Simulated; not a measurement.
# Ti3Tl3Dy3, r2SCAN: a self-consistent calculation at fixed positions

Program: an electronic-structure code (development build), plane waves with its own PAW datasets. The cell is a known structure type with other elements put in, at an estimated volume. It was generated, and needn't be a real material.

## Input

Lengths are in Å, energies in eV and positions fractional. Keys for the starting density, mixing and convergence are left out.

```yaml
crystal:
  lattice:
    - [3.84996721, 6.66833895, 0.0]
    - [-3.84996721, 6.66833895, 0.0]
    - [0.0, 0.0, 3.84701114]
  atoms:
    - { symbol: Ti, position: [0.0, 0.0, 0.5] }
    - { symbol: Tl, position: [0.245, 0.755, 0.0] }
    - { symbol: Tl, position: [0.755, 0.0, 0.0] }
    - { symbol: Tl, position: [0.0, 0.245, 0.0] }
    - { symbol: Dy, position: [0.585, 0.415, 0.5] }
    - { symbol: Dy, position: [0.415, 0.0, 0.5] }
    - { symbol: Dy, position: [0.0, 0.585, 0.5] }
    - { symbol: Ti, position: [0.3333, 0.3334, 0.0] }
    - { symbol: Ti, position: [0.6667, 0.6666, 0.0] }
kpoints:
  mp_grid: { grid: [3, 3, 5], shift: [0.0, 0.0, 0.0] }
magnetization:
  spin_polarized: false
scf:
  occupations: { method: fermi_dirac }
  lower_state_search: standard
hamiltonian:
  pseudopotentials: { kind: paw }
  xc: r2scan
basis:
  ecutwfc: 500
```

## Result

- Free energy: -73727.2080 eV per cell, -8191.9120 eV per atom (its zero depends on the PAW datasets)
- Energy extrapolated to zero smearing: -73726.6786 eV per cell
- Valence electrons: 135
- k-points at the start of the run: 23 (the crystal's symmetry wasn't imposed)
- Spin: not polarised

Electrons near each atom are the smooth valence density's integral over a sphere (radii in Å: Ti 1.40, Tl 1.40, Dy 1.40). The spheres may overlap, only waves up to 11 Å⁻¹ are summed, and the values aren't ionic charges.

| Atom | Electrons |
|---|---|
| Ti 1 | 11.07 |
| Tl 2 | 11.61 |
| Tl 3 | 11.61 |
| Tl 4 | 11.61 |
| Dy 5 | 17.95 |
| Dy 6 | 17.95 |
| Dy 7 | 17.95 |
| Ti 8 | 10.81 |
| Ti 9 | 10.81 |

Long-wave Fourier components of the smooth valence density, as its integral over the cell times exp(-iG·r), in electrons:

| h k l | d, Å | Re | Im |
|---|---|---|---|
| 1 1 0 | 6.668 | -0.92 | 0.00 |
| 0 1 0 | 6.668 | -0.93 | 0.00 |
| 1 0 0 | 6.668 | -0.92 | 0.00 |
| 1 2 0 | 3.850 | -0.45 | -10.9 |
| 2 1 0 | 3.850 | -0.45 | 10.9 |
| 1 -1 0 | 3.850 | -0.45 | -10.9 |
| 0 0 1 | 3.847 | -9.44 | 0.00 |
| 2 2 0 | 3.334 | 18.9 | 0.00 |
| 0 2 0 | 3.334 | 18.9 | 0.00 |
| 2 0 0 | 3.334 | 18.9 | 0.00 |
| 1 1 1 | 3.332 | 2.30 | 0.00 |
| 1 1 -1 | 3.332 | 2.30 | 0.00 |
| 0 1 1 | 3.332 | 2.30 | 0.00 |
| 0 1 -1 | 3.332 | 2.29 | 0.00 |

This state isn't known to be the ground state.
